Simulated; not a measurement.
# SrGa2HSiCo2V, PBE: a self-consistent calculation at fixed positions

Program: an electronic-structure code (development build), plane waves with its own PAW datasets. The cell is a stack of two films. It was generated, and needn't be a real material.

## Input

Lengths are in Å, energies in eV and positions fractional. Keys for the starting density, mixing and convergence are left out.

```yaml
crystal:
  lattice:
    - [4.323412, 0.04248, -0.051475]
    - [2.198495, 3.531653, 0.013544]
    - [-0.117459, 0.103502, 9.85499]
  atoms:
    - { symbol: Sr, position: [0.116219, 0.579748, 0.160216] }
    - { symbol: Ga, position: [0.749948, 0.264295, 0.43951] }
    - { symbol: H, position: [0.768414, 0.246436, 0.09821] }
    - { symbol: Si, position: [0.401317, 0.924496, 0.376178] }
    - { symbol: Co, position: [0.143587, 0.721552, 0.889893] }
    - { symbol: Co, position: [0.456641, 0.053014, 0.723513] }
    - { symbol: V, position: [0.173031, 0.710188, 0.649992] }
    - { symbol: Ga, position: [0.809727, 0.38802, 0.807374] }
kpoints:
  mp_grid: { grid: [5, 5, 2], shift: [0.0, 0.5, 0.5] }
magnetization:
  spin_polarized: false
scf:
  occupations: { method: fermi_dirac }
  lower_state_search: "off"
hamiltonian:
  pseudopotentials: { kind: paw }
  xc: pbe
basis:
  ecutwfc: 420
```

## Result

- Free energy: -24924.7598 eV per cell, -3115.5950 eV per atom (its zero depends on the PAW datasets)
- Energy extrapolated to zero smearing: -24924.6214 eV per cell
- Valence electrons: 88
- k-points at the start of the run: 25
- Spin: not polarised

Electrons near each atom are the smooth valence density's integral over a sphere (radii in Å: Sr 1.40, Ga 1.40, H 0.66, Si 1.40, Co 1.39, V 1.40). The spheres may overlap, only waves up to 11 Å⁻¹ are summed, and the values aren't ionic charges.

| Atom | Electrons |
|---|---|
| Sr 1 | 8.08 |
| Ga 2 | 12.06 |
| H 3 | 0.61 |
| Si 4 | 3.26 |
| Co 5 | 16.49 |
| Co 6 | 16.62 |
| V 7 | 12.03 |
| Ga 8 | 12.19 |

Long-wave Fourier components of the smooth valence density, as its integral over the cell times exp(-iG·r), in electrons:

| h k l | d, Å | Re | Im |
|---|---|---|---|
| 0 0 1 | 9.851 | -1.36 | 33.1 |
| 0 0 2 | 4.926 | -17.9 | 9.94 |
| 1 1 0 | 3.715 | 13.8 | 10.9 |
| 1 0 0 | 3.647 | 6.18 | -7.42 |
| 0 1 0 | 3.509 | -3.57 | 4.08 |
| 1 1 -1 | 3.486 | -2.01 | 6.54 |
| 1 1 1 | 3.465 | -3.19 | 4.01 |
| 1 0 -1 | 3.456 | 1.64 | -5.98 |
| 1 0 1 | 3.385 | 19.1 | -12.4 |
| 0 1 1 | 3.329 | -14.4 | 18.1 |
| 0 0 3 | 3.284 | -8.39 | -12.8 |
| 0 1 -1 | 3.283 | -0.88 | 7.01 |
| 1 1 -2 | 2.979 | 9.44 | -11.5 |
| 1 0 -2 | 2.976 | 19.2 | -0.57 |

This state isn't known to be the ground state.
